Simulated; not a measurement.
# Gd2Cu2Ga6, PBE: a self-consistent calculation at fixed positions

Program: an electronic-structure code (development build), plane waves with its own PAW datasets. The cell is strained, with displaced atoms. It was generated, and needn't be a real material.

## Input

Lengths are in Å, energies in eV and positions fractional. Keys for the starting density, mixing and convergence are left out.

```yaml
crystal:
  lattice:
    - [0.075274, 8.111201, -0.36153]
    - [4.457477, 0.037637, 0.091373]
    - [2.130732, 2.277736, -5.450357]
  atoms:
    - { symbol: Gd, position: [0.056238, 0.111976, 0.776497] }
    - { symbol: Gd, position: [0.560203, 0.122795, 0.769529] }
    - { symbol: Cu, position: [0.266007, 0.529114, 0.962346] }
    - { symbol: Cu, position: [0.761263, 0.512115, 0.966476] }
    - { symbol: Ga, position: [0.440603, 0.376576, 0.262924] }
    - { symbol: Ga, position: [0.930195, 0.362982, 0.275621] }
    - { symbol: Ga, position: [0.191856, 0.865568, 0.253076] }
    - { symbol: Ga, position: [0.673704, 0.876358, 0.259481] }
    - { symbol: Ga, position: [0.361166, 0.7313, 0.53165] }
    - { symbol: Ga, position: [0.865559, 0.73948, 0.522556] }
kpoints:
  mp_grid: { grid: [3, 4, 4], shift: [0.5, 0.5, 0.0] }
magnetization:
  spin_polarized: false
scf:
  occupations: { method: fermi_dirac }
  lower_state_search: "off"
hamiltonian:
  pseudopotentials: { kind: paw }
  xc: pbe
basis:
  ecutwfc: 420
```

## Result

- Free energy: -54602.6840 eV per cell, -5460.2684 eV per atom (its zero depends on the PAW datasets)
- Energy extrapolated to zero smearing: -54601.7780 eV per cell
- Valence electrons: 152
- k-points at the start of the run: 24
- Spin: not polarised

Electrons near each atom are the smooth valence density's integral over a sphere (radii in Å: Gd 1.40, Cu 1.40, Ga 1.40). The spheres may overlap, only waves up to 11 Å⁻¹ are summed, and the values aren't ionic charges.

| Atom | Electrons |
|---|---|
| Gd 1 | 15.76 |
| Gd 2 | 15.79 |
| Cu 3 | 18.57 |
| Cu 4 | 18.56 |
| Ga 5 | 12.04 |
| Ga 6 | 12.04 |
| Ga 7 | 12.08 |
| Ga 8 | 12.08 |
| Ga 9 | 12.30 |
| Ga 10 | 12.25 |

Long-wave Fourier components of the smooth valence density, as its integral over the cell times exp(-iG·r), in electrons:

| h k l | d, Å | Re | Im |
|---|---|---|---|
| 1 0 0 | 7.362 | -1.71 | 0.36 |
| 1 0 1 | 5.620 | -0.08 | 0.32 |
| 0 0 1 | 5.386 | 12.0 | -4.52 |
| 0 1 0 | 4.180 | -14.8 | 7.54 |
| 0 1 1 | 4.054 | -12.9 | -6.45 |
| 2 0 1 | 3.900 | -14.8 | -7.73 |
| 1 1 1 | 3.874 | 1.02 | -0.18 |
| 1 -1 0 | 3.861 | -2.52 | 0.50 |
| 2 0 0 | 3.681 | -15.4 | 8.58 |
| 1 0 -1 | 3.672 | -1.32 | -1.59 |
| 1 1 0 | 3.445 | 4.72 | -0.27 |
| 1 -1 -1 | 3.298 | -0.74 | -1.76 |
| 2 1 1 | 3.025 | 31.9 | -1.62 |
| 1 -1 1 | 2.999 | 0.14 | 0.09 |

This state isn't known to be the ground state.
